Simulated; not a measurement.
# HoF5, r2SCAN with spin-orbit coupling: a self-consistent calculation at fixed positions

Program: an electronic-structure code (development build), plane waves with its own PAW datasets. The cell is a known structure type with other elements put in, at an estimated volume. It was generated, and needn't be a real material.

## Input

Lengths are in Å, energies in eV and positions fractional. Keys for the starting density, mixing and convergence are left out.

```yaml
crystal:
  lattice:
    - [0.0, 0.0, 4.490338]
    - [3.273828, -3.273828, 2.245169]
    - [3.273828, 3.273828, -2.245169]
  atoms:
    - { symbol: Ho, position: [0.0, 0.0, 0.0], spin: 4, spin_axis: [0.92133, -0.38419, -0.0596] }
    - { symbol: F, position: [0.113, 0.172, 0.398] }
    - { symbol: F, position: [0.285, 0.602, 0.172] }
    - { symbol: F, position: [0.887, 0.828, 0.602] }
    - { symbol: F, position: [0.715, 0.398, 0.828] }
    - { symbol: F, position: [0.5, 0.0, 0.0] }
kpoints:
  mp_grid: { grid: [5, 4, 4], shift: [0.0, 0.0, 0.0] }
magnetization:
  noncollinear: true
  spin_orbit: true
scf:
  occupations: { method: gaussian, width: 0.0744 }
hamiltonian:
  pseudopotentials: { kind: paw_fr }
  xc: r2scan
basis:
  ecutwfc: 500
```

## Result

- Free energy: -15360.6848 eV per cell, -2560.1141 eV per atom (its zero depends on the PAW datasets)
- Energy extrapolated to zero smearing: -15360.6848 eV per cell
- Valence electrons: 56
- k-points at the start of the run: 42
- Spin: spinor wavefunctions
- Total spin moment of the cell: about (5.5, -2.3, -0.3) μB

Electrons near each atom are the smooth valence density's integral over a sphere (radii in Å: Ho 1.40, F 0.96). The spheres may overlap, only waves up to 11 Å⁻¹ are summed, and the values aren't ionic charges. The spin moments are the program's own, under a smooth weight round each atom that overlaps its neighbours', so an atom can show some of a neighbour's spin and they needn't add up to the total.

| Atom | Electrons | Spin moment (x, y, z), μB |
|---|---|---|
| Ho 1 | 19.15 | 3.99, -1.66, -0.26 |
| F 2 | 6.61 | 0.43, -0.18, -0.03 |
| F 3 | 6.61 | 0.43, -0.18, -0.03 |
| F 4 | 6.61 | 0.43, -0.18, -0.03 |
| F 5 | 6.61 | 0.43, -0.18, -0.03 |
| F 6 | 6.70 | 0.17, -0.07, -0.01 |

Long-wave Fourier components of the smooth valence density, as its integral over the cell times exp(-iG·r), in electrons:

| h k l | d, Å | Re | Im |
|---|---|---|---|
| 0 0 1 | 4.630 | 18.6 | 0.00 |
| 0 1 0 | 4.630 | 18.6 | 0.00 |
| 1 0 0 | 3.703 | 15.4 | 0.00 |
| 1 0 -1 | 3.703 | 15.4 | 0.00 |
| 1 1 0 | 3.703 | 15.4 | 0.00 |
| 1 1 -1 | 3.703 | 15.4 | 0.00 |
| 0 1 1 | 3.274 | 11.1 | 0.00 |
| 0 1 -1 | 3.274 | 11.1 | 0.00 |
| 1 0 1 | 2.453 | -12.2 | 0.00 |
| 1 0 -2 | 2.453 | 11.4 | 0.00 |
| 1 1 1 | 2.453 | 11.4 | 0.00 |
| 1 1 -2 | 2.453 | -12.2 | 0.00 |
| 1 2 0 | 2.453 | -12.2 | 0.00 |
| 1 2 -1 | 2.453 | 11.4 | 0.00 |

This state isn't known to be the ground state. An open f shell has many self-consistent states, and a run often ends in a higher one.
